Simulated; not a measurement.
# Ca2H2I2, a composed functional: a self-consistent calculation at fixed positions

Program: an electronic-structure code (development build), plane waves with its own PAW datasets. The cell is a known structure type with other elements put in, at an estimated volume, with no exact symmetry. It was generated, and needn't be a real material.

## Input

Lengths are in Å, energies in eV and positions fractional. Keys for the starting density, mixing and convergence are left out.

```yaml
crystal:
  lattice:
    - [4.12217996, 0.08978893, 0.07022523]
    - [0.08978893, 4.01039462, 0.04309714]
    - [0.14400057, 0.08837364, 8.62819715]
  atoms:
    - { symbol: Ca, position: [0.005597, 0.488549, 0.142407] }
    - { symbol: Ca, position: [0.527662, 0.990129, 0.870626] }
    - { symbol: H, position: [0.983687, 0.967111, 3.2e-05] }
    - { symbol: H, position: [0.516006, 0.496807, 0.998668] }
    - { symbol: I, position: [0.006168, 0.506383, 0.678033] }
    - { symbol: I, position: [0.481211, 0.025483, 0.336512] }
kpoints:
  mp_grid: { grid: [5, 5, 2], shift: [0.0, 0.5, 0.5] }
magnetization:
  spin_polarized: false
scf:
  occupations: { method: fermi_dirac }
  lower_state_search: "off"
hamiltonian:
  pseudopotentials: { kind: paw }
  xc: { exchange: { rpbe: 0.69, b88: 0.31 }, correlation: lda }
basis:
  ecutwfc: 420
```

## Result

- Free energy: -18898.7467 eV per cell, -3149.7911 eV per atom (its zero depends on the PAW datasets)
- Energy extrapolated to zero smearing: -18898.7467 eV per cell
- Valence electrons: 56
- k-points at the start of the run: 25
- Spin: not polarised

Electrons near each atom are the smooth valence density's integral over a sphere (radii in Å: Ca 1.40, H 0.66, I 1.40). The spheres may overlap, only waves up to 11 Å⁻¹ are summed, and the values aren't ionic charges.

| Atom | Electrons |
|---|---|
| Ca 1 | 8.37 |
| Ca 2 | 8.40 |
| H 3 | 0.71 |
| H 4 | 0.71 |
| I 5 | 15.21 |
| I 6 | 15.20 |

Long-wave Fourier components of the smooth valence density, as its integral over the cell times exp(-iG·r), in electrons:

| h k l | d, Å | Re | Im |
|---|---|---|---|
| 0 0 1 | 8.623 | -1.28 | 0.23 |
| 0 0 2 | 4.312 | -14.1 | 1.47 |
| 1 0 0 | 4.117 | 0.18 | -0.81 |
| 0 1 0 | 4.007 | -0.17 | -1.39 |
| 1 0 1 | 3.764 | -1.24 | 13.1 |
| 1 0 -1 | 3.669 | 2.37 | -9.39 |
| 0 1 1 | 3.662 | -3.22 | -10.1 |
| 0 1 -1 | 3.607 | 2.22 | 11.8 |
| 1 0 2 | 3.028 | -2.93 | -27.2 |
| 0 1 2 | 2.965 | 3.47 | 28.4 |
| 1 1 0 | 2.936 | -29.2 | 1.81 |
| 1 0 -2 | 2.930 | -2.03 | 28.3 |
| 0 1 -2 | 2.906 | 1.45 | -26.4 |
| 0 0 3 | 2.874 | 11.8 | -1.51 |

This state isn't known to be the ground state.
